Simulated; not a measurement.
# CaH4, PBE: a self-consistent calculation at fixed positions

Program: an electronic-structure code (development build), plane waves with its own PAW datasets. The system is an isolated atom, molecule or cluster in a periodic box.

## Input

Lengths are in Å, energies in eV and positions fractional. Keys for the starting density, mixing and convergence are left out.

```yaml
crystal:
  lattice:
    - [12.147301, 0.0, 0.0]
    - [0.0, 12.167753, 0.0]
    - [0.0, 0.0, 9.762863]
  atoms:
    - { symbol: Ca, position: [0.504955475, 0.503291828, 0.496972833] }
    - { symbol: H, position: [0.581367549, 0.358580813, 0.553089854] }
    - { symbol: H, position: [0.640815468, 0.586858255, 0.5338216] }
    - { symbol: H, position: [0.424052407, 0.641419187, 0.446910146] }
    - { symbol: H, position: [0.359184532, 0.416277203, 0.463949449] }
kpoints:
  mp_grid: { grid: [1, 1, 1], shift: [0.0, 0.0, 0.0] }
magnetization:
  spin_polarized: false
scf:
  occupations: { method: fermi_dirac, width: 0.0193 }
  lower_state_search: "off"
hamiltonian:
  pseudopotentials: { kind: paw }
  xc: pbe
basis:
  ecutwfc: 420
```

## Result

- Free energy: -1873.8093 eV per cell, -374.7619 eV per atom (its zero depends on the PAW datasets)
- Energy extrapolated to zero smearing: -1873.7831 eV per cell
- Valence electrons: 14
- k-points at the start of the run: 1
- Spin: not polarised

Electrons near each atom are the smooth valence density's integral over a sphere (radii in Å: Ca 1.40, H 0.66). The spheres may overlap, only waves up to 11 Å⁻¹ are summed, and the values aren't ionic charges.

| Atom | Electrons |
|---|---|
| Ca 1 | 8.56 |
| H 2 | 0.55 |
| H 3 | 0.57 |
| H 4 | 0.56 |
| H 5 | 0.55 |

Long-wave Fourier components of the smooth valence density, as its integral over the cell times exp(-iG·r), in electrons:

| h k l | d, Å | Re | Im |
|---|---|---|---|
| 0 1 0 | 12.168 | -12.3 | 0.22 |
| 1 0 0 | 12.147 | -12.3 | 0.32 |
| 0 0 1 | 9.763 | -13.1 | -0.17 |
| 1 1 0 | 8.597 | 10.9 | -0.49 |
| 1 -1 0 | 8.597 | 11.0 | -0.08 |
| 0 1 1 | 7.615 | 11.9 | -0.04 |
| 0 1 -1 | 7.615 | 11.2 | -0.38 |
| 1 0 1 | 7.610 | 10.8 | -0.14 |
| 1 0 -1 | 7.610 | 12.4 | -0.48 |
| 1 1 1 | 6.452 | -10.1 | 0.32 |
| 1 1 -1 | 6.452 | -10.5 | 0.63 |
| 1 -1 1 | 6.452 | -9.52 | -0.10 |
| 1 -1 -1 | 6.452 | -11.3 | 0.25 |
| 0 2 0 | 6.084 | 8.48 | -0.37 |

This state isn't known to be the ground state.
